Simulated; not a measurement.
# Th2S4, a composed functional: a self-consistent calculation at fixed positions

Program: an electronic-structure code (development build), plane waves with its own PAW datasets. The cell is a known structure type with other elements put in, then strained and with its atoms displaced. It was generated, and needn't be a real material.

## Input

Lengths are in Å, energies in eV and positions fractional. Keys for the starting density, mixing and convergence are left out.

```yaml
crystal:
  lattice:
    - [3.615725, -0.002035, 0.024585]
    - [-1.809625, 2.953462, 0.035064]
    - [0.131657, 0.292833, 19.648477]
  atoms:
    - { symbol: Th, position: [0.677342, 0.345251, 0.250001] }
    - { symbol: Th, position: [0.327693, 0.6817, 0.745323] }
    - { symbol: S, position: [0.969243, 0.00696, 0.161427] }
    - { symbol: S, position: [0.025967, 0.998209, 0.341756] }
    - { symbol: S, position: [0.981971, 0.037805, 0.667624] }
    - { symbol: S, position: [0.023996, 0.035894, 0.829854] }
kpoints:
  mp_grid: { grid: [6, 6, 1], shift: [0.0, 0.5, 0.0] }
magnetization:
  spin_polarized: false
scf:
  occupations: { method: fermi_dirac }
  lower_state_search: "off"
hamiltonian:
  pseudopotentials: { kind: paw }
  xc: { exchange: { pbe: 0.36, b88: 0.64 }, correlation: lyp }
basis:
  ecutwfc: 420
```

## Result

- Free energy: -30121.5320 eV per cell, -5020.2553 eV per atom (its zero depends on the PAW datasets)
- Energy extrapolated to zero smearing: -30121.5311 eV per cell
- Valence electrons: 48
- k-points at the start of the run: 18
- Spin: not polarised

Electrons near each atom are the smooth valence density's integral over a sphere (radii in Å: Th 1.40, S 1.32). The spheres may overlap, only waves up to 11 Å⁻¹ are summed, and the values aren't ionic charges.

| Atom | Electrons |
|---|---|
| Th 1 | 8.87 |
| Th 2 | 9.08 |
| S 3 | 5.53 |
| S 4 | 5.47 |
| S 5 | 5.74 |
| S 6 | 5.62 |

Long-wave Fourier components of the smooth valence density, as its integral over the cell times exp(-iG·r), in electrons:

| h k l | d, Å | Re | Im |
|---|---|---|---|
| 0 0 1 | 19.640 | -0.52 | 0.35 |
| 0 0 2 | 9.820 | -31.7 | -0.58 |
| 0 0 3 | 6.547 | 0.77 | -1.73 |
| 0 0 4 | 4.910 | 5.33 | 0.98 |
| 0 0 5 | 3.928 | -0.28 | 0.95 |
| 0 0 6 | 3.273 | 3.06 | -0.88 |
| 1 -1 0 | 3.085 | 6.57 | 1.09 |
| 1 0 0 | 3.081 | 7.51 | 0.02 |
| 1 0 1 | 3.057 | 7.47 | 0.37 |
| 1 -1 -1 | 3.050 | 7.72 | 0.47 |
| 1 -1 1 | 3.046 | -7.65 | -0.22 |
| 1 0 -1 | 3.031 | -7.39 | 0.17 |
| 1 0 2 | 2.963 | -0.50 | 0.06 |
| 0 1 0 | 2.951 | 6.72 | -0.98 |

This state isn't known to be the ground state.
